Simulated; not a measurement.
# O2Nd2F2, PBE: a self-consistent calculation at fixed positions

Program: an electronic-structure code (development build), plane waves with its own PAW datasets. The cell is strained, with displaced atoms. It was generated, and needn't be a real material.

## Input

Lengths are in Å, energies in eV and positions fractional. Keys for the starting density, mixing and convergence are left out.

```yaml
crystal:
  lattice:
    - [1.935316, 3.349251, -0.000973]
    - [-1.936091, 3.349698, -0.002432]
    - [0.002674, -2.236239, 6.410241]
  atoms:
    - { symbol: O, position: [0.150681, 0.126545, 0.375724] }
    - { symbol: O, position: [0.880021, 0.865781, 0.635286] }
    - { symbol: Nd, position: [0.233302, 0.265796, 0.72607] }
    - { symbol: Nd, position: [0.75521, 0.765446, 0.273497] }
    - { symbol: F, position: [0.411106, 0.386404, 0.111781] }
    - { symbol: F, position: [0.625076, 0.622204, 0.883658] }
kpoints:
  mp_grid: { grid: [5, 5, 3], shift: [0.5, 0.5, 0.0] }
magnetization:
  spin_polarized: false
scf:
  occupations: { method: fermi_dirac }
  lower_state_search: "off"
hamiltonian:
  pseudopotentials: { kind: paw }
  xc: pbe
basis:
  ecutwfc: 420
```

## Result

- Free energy: -17421.7010 eV per cell, -2903.6168 eV per atom (its zero depends on the PAW datasets)
- Energy extrapolated to zero smearing: -17421.1476 eV per cell
- Valence electrons: 54
- k-points at the start of the run: 38
- Spin: not polarised

Electrons near each atom are the smooth valence density's integral over a sphere (radii in Å: O 0.95, Nd 1.40, F 0.96). The spheres may overlap, only waves up to 11 Å⁻¹ are summed, and the values aren't ionic charges.

| Atom | Electrons |
|---|---|
| O 1 | 5.73 |
| O 2 | 5.73 |
| Nd 3 | 11.70 |
| Nd 4 | 11.67 |
| F 5 | 6.75 |
| F 6 | 6.75 |

Long-wave Fourier components of the smooth valence density, as its integral over the cell times exp(-iG·r), in electrons:

| h k l | d, Å | Re | Im |
|---|---|---|---|
| 0 0 1 | 6.409 | -1.25 | 0.43 |
| 1 0 0 | 3.302 | -1.56 | 0.45 |
| 0 1 0 | 3.302 | -1.88 | 0.40 |
| 1 1 -1 | 3.300 | 2.84 | 0.57 |
| 0 0 2 | 3.205 | -12.7 | 0.06 |
| 0 1 -1 | 3.167 | -14.6 | 1.47 |
| 1 0 -1 | 3.165 | -15.2 | -0.27 |
| 1 1 0 | 3.162 | -13.2 | 0.69 |
| 1 0 1 | 2.749 | -7.50 | 2.60 |
| 1 1 -2 | 2.749 | -6.97 | 0.98 |
| 0 1 1 | 2.748 | -7.53 | -0.90 |
| 0 1 -2 | 2.528 | 2.49 | -1.20 |
| 1 0 -2 | 2.526 | 1.01 | -0.47 |
| 1 1 1 | 2.524 | 4.54 | -0.53 |

This state isn't known to be the ground state.
